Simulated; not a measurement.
# S6Br2, a composed functional: a self-consistent calculation at fixed positions

Program: an electronic-structure code (development build), plane waves with its own PAW datasets. The cell is a known structure type with other elements put in, then strained and with its atoms displaced. It was generated, and needn't be a real material.

## Input

Lengths are in Å, energies in eV and positions fractional. Keys for the starting density, mixing and convergence are left out.

```yaml
crystal:
  lattice:
    - [2.997801, 4.107254, -4.3e-05]
    - [2.995436, -4.105534, 0.003245]
    - [-0.003991, 0.002982, -7.44106]
  atoms:
    - { symbol: S, position: [0.142715, 0.873828, 0.042162] }
    - { symbol: S, position: [0.841236, 0.11277, 0.517738] }
    - { symbol: S, position: [0.551994, 0.401297, 0.79746] }
    - { symbol: S, position: [0.449468, 0.593918, 0.294298] }
    - { symbol: S, position: [0.201474, 0.777572, 0.715786] }
    - { symbol: S, position: [0.72683, 0.274573, 0.174167] }
    - { symbol: Br, position: [0.354075, 0.641426, 0.876959] }
    - { symbol: Br, position: [0.612191, 0.299001, 0.448934] }
kpoints:
  mp_grid: { grid: [4, 4, 3], shift: [0.5, 0.0, 0.5] }
magnetization:
  spin_polarized: false
scf:
  occupations: { method: fermi_dirac, width: 0.029 }
  lower_state_search: "off"
hamiltonian:
  pseudopotentials: { kind: paw }
  xc: { exchange: { pbe: 0.68, rpw86: 0.32 }, correlation: pbesol }
basis:
  ecutwfc: 420
```

## Result

- Free energy: -11038.2216 eV per cell, -1379.7777 eV per atom (its zero depends on the PAW datasets)
- Energy extrapolated to zero smearing: -11038.2090 eV per cell
- Valence electrons: 50
- k-points at the start of the run: 24
- Spin: not polarised

Electrons near each atom are the smooth valence density's integral over a sphere (radii in Å: S 1.32, Br 1.40). The spheres may overlap, only waves up to 11 Å⁻¹ are summed, and the values aren't ionic charges.

| Atom | Electrons |
|---|---|
| S 1 | 5.19 |
| S 2 | 5.86 |
| S 3 | 5.66 |
| S 4 | 5.15 |
| S 5 | 6.08 |
| S 6 | 5.19 |
| Br 7 | 7.73 |
| Br 8 | 7.15 |

Long-wave Fourier components of the smooth valence density, as its integral over the cell times exp(-iG·r), in electrons:

| h k l | d, Å | Re | Im |
|---|---|---|---|
| 0 0 1 | 7.441 | -0.14 | 1.82 |
| 1 0 0 | 4.843 | -9.00 | -0.25 |
| 0 1 0 | 4.840 | -5.12 | -0.68 |
| 1 -1 0 | 4.106 | -5.90 | -2.70 |
| 0 1 -1 | 4.060 | 3.82 | 7.94 |
| 1 0 -1 | 4.059 | -5.59 | -8.14 |
| 1 0 1 | 4.058 | 7.31 | -7.26 |
| 0 1 1 | 4.055 | -6.60 | 6.79 |
| 0 0 2 | 3.720 | -1.51 | 2.86 |
| 1 -1 1 | 3.596 | 1.14 | -3.05 |
| 1 -1 -1 | 3.594 | -1.12 | -2.43 |
| 1 1 0 | 2.997 | 19.7 | 2.38 |
| 0 1 -2 | 2.952 | 6.94 | 2.68 |
| 1 0 -2 | 2.951 | 2.95 | 8.81 |

This state isn't known to be the ground state.
